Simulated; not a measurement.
# Pt2Tl2, PBE: a self-consistent calculation at fixed positions

Program: an electronic-structure code (development build), plane waves with its own PAW datasets. The cell is a known structure type with other elements put in, at an estimated volume. It was generated, and needn't be a real material.

## Input

Lengths are in Å, energies in eV and positions fractional. Keys for the starting density, mixing and convergence are left out.

```yaml
crystal:
  lattice:
    - [2.378393, 4.119497, 0.0]
    - [-2.378393, 4.119497, 0.0]
    - [0.0, 0.0, 5.098237]
  atoms:
    - { symbol: Pt, position: [0.0, 0.0, 0.0] }
    - { symbol: Pt, position: [0.0, 0.0, 0.5] }
    - { symbol: Tl, position: [0.3333, 0.3334, 0.25] }
    - { symbol: Tl, position: [0.6666, 0.6667, 0.75] }
kpoints:
  mp_grid: { grid: [5, 5, 4], shift: [0.0, 0.0, 0.0] }
magnetization:
  spin_polarized: false
scf:
  occupations: { method: fermi_dirac, width: 0.0248 }
  lower_state_search: "off"
hamiltonian:
  pseudopotentials: { kind: paw }
  xc: pbe
basis:
  ecutwfc: 420
```

## Result

- Free energy: -47934.0406 eV per cell, -11983.5102 eV per atom (its zero depends on the PAW datasets)
- Energy extrapolated to zero smearing: -47934.0343 eV per cell
- Valence electrons: 62
- k-points at the start of the run: 27
- Spin: not polarised

Electrons near each atom are the smooth valence density's integral over a sphere (radii in Å: Pt 1.40, Tl 1.40). The spheres may overlap, only waves up to 11 Å⁻¹ are summed, and the values aren't ionic charges.

| Atom | Electrons |
|---|---|
| Pt 1 | 16.97 |
| Pt 2 | 16.97 |
| Tl 3 | 11.21 |
| Tl 4 | 11.21 |

Long-wave Fourier components of the smooth valence density, as the integral over the cell of the density times exp(-iG·r), in electrons:

| h k l | d, Å | Re | Im |
|---|---|---|---|
| 0 1 0 | 4.120 | 18.3 | 0.00 |
| 1 0 0 | 4.120 | 18.3 | 0.00 |
| 1 1 0 | 4.120 | 18.3 | 0.00 |
| 0 1 1 | 3.204 | -12.8 | 0.00 |
| 0 1 -1 | 3.204 | 12.8 | 0.00 |
| 1 0 1 | 3.204 | -12.8 | 0.00 |
| 1 0 -1 | 3.204 | 12.8 | 0.00 |
| 1 1 1 | 3.204 | 12.8 | 0.00 |
| 1 1 -1 | 3.204 | -12.8 | 0.00 |
| 0 0 2 | 2.549 | 6.86 | 0.00 |
| 1 -1 0 | 2.378 | 26.8 | 0.01 |
| 1 2 0 | 2.378 | 26.8 | 0.00 |
| 2 1 0 | 2.378 | 26.8 | 0.00 |
| 0 1 2 | 2.168 | 19.1 | 0.00 |

This state isn't known to be the ground state.
